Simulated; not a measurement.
# Mn8, r2SCAN: a self-consistent calculation at fixed positions

Program: an electronic-structure code (development build), plane waves with its own PAW datasets. The system is an isolated atom, molecule or cluster in a periodic box.

## Input

Lengths are in Å, energies in eV and positions fractional. Keys for the starting density, mixing and convergence are left out.

```yaml
crystal:
  lattice:
    - [11.981631, 0.0, 0.0]
    - [0.0, 11.981631, 0.0]
    - [0.0, 0.0, 11.981631]
  atoms:
    - { symbol: Mn, position: [0.598685505, 0.303338957, 0.5] }
    - { symbol: Mn, position: [0.421193589, 0.322508084, 0.399475402] }
    - { symbol: Mn, position: [0.598685505, 0.696661043, 0.5] }
    - { symbol: Mn, position: [0.421193589, 0.677491916, 0.600524598] }
    - { symbol: Mn, position: [0.421193589, 0.677491916, 0.399475402] }
    - { symbol: Mn, position: [0.421193589, 0.322508084, 0.600524598] }
    - { symbol: Mn, position: [0.5, 0.5, 0.5] }
    - { symbol: Mn, position: [0.69737101, 0.5, 0.5] }
kpoints:
  mp_grid: { grid: [1, 1, 1], shift: [0.0, 0.0, 0.0] }
magnetization:
  spin_polarized: false
scf:
  occupations: { method: fermi_dirac }
  lower_state_search: "off"
hamiltonian:
  pseudopotentials: { kind: paw }
  xc: r2scan
basis:
  ecutwfc: 500
```

## Result

- Free energy: -31194.3984 eV per cell, -3899.2998 eV per atom (its zero depends on the PAW datasets)
- Energy extrapolated to zero smearing: -31193.7686 eV per cell
- Valence electrons: 120
- k-points at the start of the run: 1
- Spin: not polarised

Electrons near each atom are the smooth valence density's integral over a sphere (radii in Å: Mn 1.40). The spheres may overlap, only waves up to 11 Å⁻¹ are summed, and the values aren't ionic charges.

| Atom | Electrons |
|---|---|
| Mn 1 | 14.16 |
| Mn 2 | 14.12 |
| Mn 3 | 14.16 |
| Mn 4 | 14.12 |
| Mn 5 | 14.12 |
| Mn 6 | 14.12 |
| Mn 7 | 14.34 |
| Mn 8 | 14.09 |

Long-wave Fourier components of the smooth valence density, as its integral over the cell times exp(-iG·r), in electrons:

| h k l | d, Å | Re | Im |
|---|---|---|---|
| 0 0 1 | 11.982 | -106 | 0.00 |
| 0 1 0 | 11.982 | -64.6 | 0.00 |
| 1 0 0 | 11.982 | -94.6 | 3.21 |
| 0 1 1 | 8.472 | 58.1 | 0.00 |
| 0 1 -1 | 8.472 | 58.1 | 0.00 |
| 1 0 1 | 8.472 | 82.6 | -7.93 |
| 1 0 -1 | 8.472 | 82.6 | -7.93 |
| 1 1 0 | 8.472 | 48.6 | -7.10 |
| 1 -1 0 | 8.472 | 48.6 | -7.10 |
| 1 1 1 | 6.918 | -43.2 | 9.02 |
| 1 1 -1 | 6.918 | -43.2 | 9.02 |
| 1 -1 1 | 6.918 | -43.2 | 9.02 |
| 1 -1 -1 | 6.918 | -43.2 | 9.02 |
| 0 0 2 | 5.991 | 71.0 | 0.00 |

This state isn't known to be the ground state.
